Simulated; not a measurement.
# As2Mg2Ca, a composed functional: a self-consistent calculation at fixed positions

Program: an electronic-structure code (development build), plane waves with its own PAW datasets. The cell is a crystal's, with a point defect. It was generated, and needn't be a real material.

## Input

Lengths are in Å, energies in eV and positions fractional. Keys for the starting density, mixing and convergence are left out.

```yaml
crystal:
  lattice:
    - [2.253906, 3.858655, -0.003031]
    - [-2.185283, 3.819035, -0.001718]
    - [-0.002157, -0.004505, 7.297123]
  atoms:
    - { symbol: As, position: [0.983213, 0.0399, 0.006735] }
    - { symbol: Mg, position: [0.278926, 0.366356, 0.644478] }
    - { symbol: Mg, position: [0.682243, 0.617626, 0.338026] }
    - { symbol: As, position: [0.32323, 0.255789, 0.230681] }
    - { symbol: Ca, position: [0.683885, 0.644414, 0.750202] }
kpoints:
  mp_grid: { grid: [5, 5, 3], shift: [0.0, 0.5, 0.5] }
magnetization:
  spin_polarized: false
scf:
  occupations: { method: fermi_dirac }
  lower_state_search: "off"
hamiltonian:
  pseudopotentials: { kind: paw }
  xc: { exchange: { rpw86: 0.79, rpbe: 0.21 }, correlation: lda }
basis:
  ecutwfc: 420
```

## Result

- Free energy: -15581.3078 eV per cell, -3116.2616 eV per atom (its zero depends on the PAW datasets)
- Energy extrapolated to zero smearing: -15581.2738 eV per cell
- Valence electrons: 60
- k-points at the start of the run: 38
- Spin: not polarised

Electrons near each atom are the smooth valence density's integral over a sphere (radii in Å: As 1.40, Mg 1.40, Ca 1.40). The spheres may overlap, only waves up to 11 Å⁻¹ are summed, and the values aren't ionic charges.

| Atom | Electrons |
|---|---|
| As 1 | 13.90 |
| Mg 2 | 9.08 |
| Mg 3 | 9.00 |
| As 4 | 14.01 |
| Ca 5 | 8.66 |

Long-wave Fourier components of the smooth valence density, as the integral over the cell of the density times exp(-iG·r), in electrons:

| h k l | d, Å | Re | Im |
|---|---|---|---|
| 0 0 1 | 7.297 | 5.07 | -6.16 |
| 1 0 0 | 3.873 | -0.93 | -3.69 |
| 1 1 0 | 3.838 | -9.06 | -3.32 |
| 0 1 0 | 3.813 | -4.38 | -9.77 |
| 0 0 2 | 3.649 | -11.5 | -4.10 |
| 1 0 -1 | 3.422 | 16.5 | -2.51 |
| 1 0 1 | 3.419 | 9.02 | 4.36 |
| 1 1 -1 | 3.399 | 13.9 | -5.43 |
| 1 1 1 | 3.395 | 13.6 | 3.76 |
| 0 1 -1 | 3.380 | 23.4 | -0.09 |
| 0 1 1 | 3.379 | 9.38 | -6.34 |
| 1 0 -2 | 2.657 | 30.5 | 4.34 |
| 1 0 2 | 2.654 | 2.97 | 2.26 |
| 1 1 -2 | 2.646 | 9.39 | -2.82 |

This state isn't known to be the ground state.
